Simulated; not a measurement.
# NaPb3Se4HgIn2, a composed functional: a self-consistent calculation at fixed positions

Program: an electronic-structure code (development build), plane waves with its own PAW datasets. The cell is a stack of two films. It was generated, and needn't be a real material.

## Input

Lengths are in Å, energies in eV and positions fractional. Keys for the starting density, mixing and convergence are left out.

```yaml
crystal:
  lattice:
    - [5.28273, 0.046434, -0.024253]
    - [-0.046434, -5.320084, -0.090026]
    - [-0.052059, 0.193242, 11.388226]
  atoms:
    - { symbol: Na, position: [0.058171, 0.52245, 0.257555] }
    - { symbol: Pb, position: [0.482734, 0.589742, 0.098625] }
    - { symbol: Pb, position: [0.024514, 0.093024, 0.100625] }
    - { symbol: Pb, position: [0.502976, 0.158307, 0.273449] }
    - { symbol: Se, position: [0.803408, 0.272553, 0.777351] }
    - { symbol: Se, position: [0.275323, 0.222544, 0.498277] }
    - { symbol: Se, position: [0.295534, 0.739723, 0.732775] }
    - { symbol: Se, position: [0.811706, 0.729595, 0.475782] }
    - { symbol: Hg, position: [0.505313, 0.00987, 0.929712] }
    - { symbol: In, position: [0.544407, 0.478127, 0.609142] }
    - { symbol: In, position: [0.976484, 0.502028, 0.900179] }
kpoints:
  mp_grid: { grid: [4, 4, 2], shift: [0.0, 0.0, 0.0] }
magnetization:
  spin_polarized: false
scf:
  occupations: { method: fermi_dirac }
  lower_state_search: "off"
hamiltonian:
  pseudopotentials: { kind: paw }
  xc: { exchange: pbe, correlation: pbe }
basis:
  ecutwfc: 420
```

## Result

- Free energy: -84088.1063 eV per cell, -7644.3733 eV per atom (its zero depends on the PAW datasets)
- Energy extrapolated to zero smearing: -84088.0130 eV per cell
- Valence electrons: 161
- k-points at the start of the run: 20
- Spin: not polarised

Electrons near each atom are the smooth valence density's integral over a sphere (radii in Å: Na 1.40, Pb 1.40, Se 1.40, Hg 1.40, In 1.40). The spheres may overlap, only waves up to 11 Å⁻¹ are summed, and the values aren't ionic charges.

| Atom | Electrons |
|---|---|
| Na 1 | 8.33 |
| Pb 2 | 11.98 |
| Pb 3 | 11.99 |
| Pb 4 | 11.96 |
| Se 5 | 15.54 |
| Se 6 | 15.03 |
| Se 7 | 15.05 |
| Se 8 | 14.86 |
| Hg 9 | 18.53 |
| In 10 | 11.82 |
| In 11 | 11.86 |

Long-wave Fourier components of the smooth valence density, as its integral over the cell times exp(-iG·r), in electrons:

| h k l | d, Å | Re | Im |
|---|---|---|---|
| 0 0 1 | 11.383 | 7.01 | 14.2 |
| 0 0 2 | 5.691 | 5.43 | 1.70 |
| 0 1 0 | 5.317 | -8.22 | -10.5 |
| 1 0 0 | 5.282 | -16.6 | -1.61 |
| 0 1 -1 | 4.882 | 18.0 | 3.59 |
| 1 0 -1 | 4.809 | 5.05 | 6.12 |
| 1 0 1 | 4.774 | -4.77 | -2.27 |
| 0 1 1 | 4.756 | 7.79 | -8.23 |
| 0 1 -2 | 3.953 | 5.23 | -6.77 |
| 1 0 -2 | 3.890 | 6.89 | -4.74 |
| 1 0 2 | 3.853 | -15.5 | 9.14 |
| 0 1 2 | 3.821 | 14.7 | 16.0 |
| 0 0 3 | 3.794 | -21.3 | -0.01 |
| 1 -1 0 | 3.781 | -13.3 | -5.35 |

This state isn't known to be the ground state.
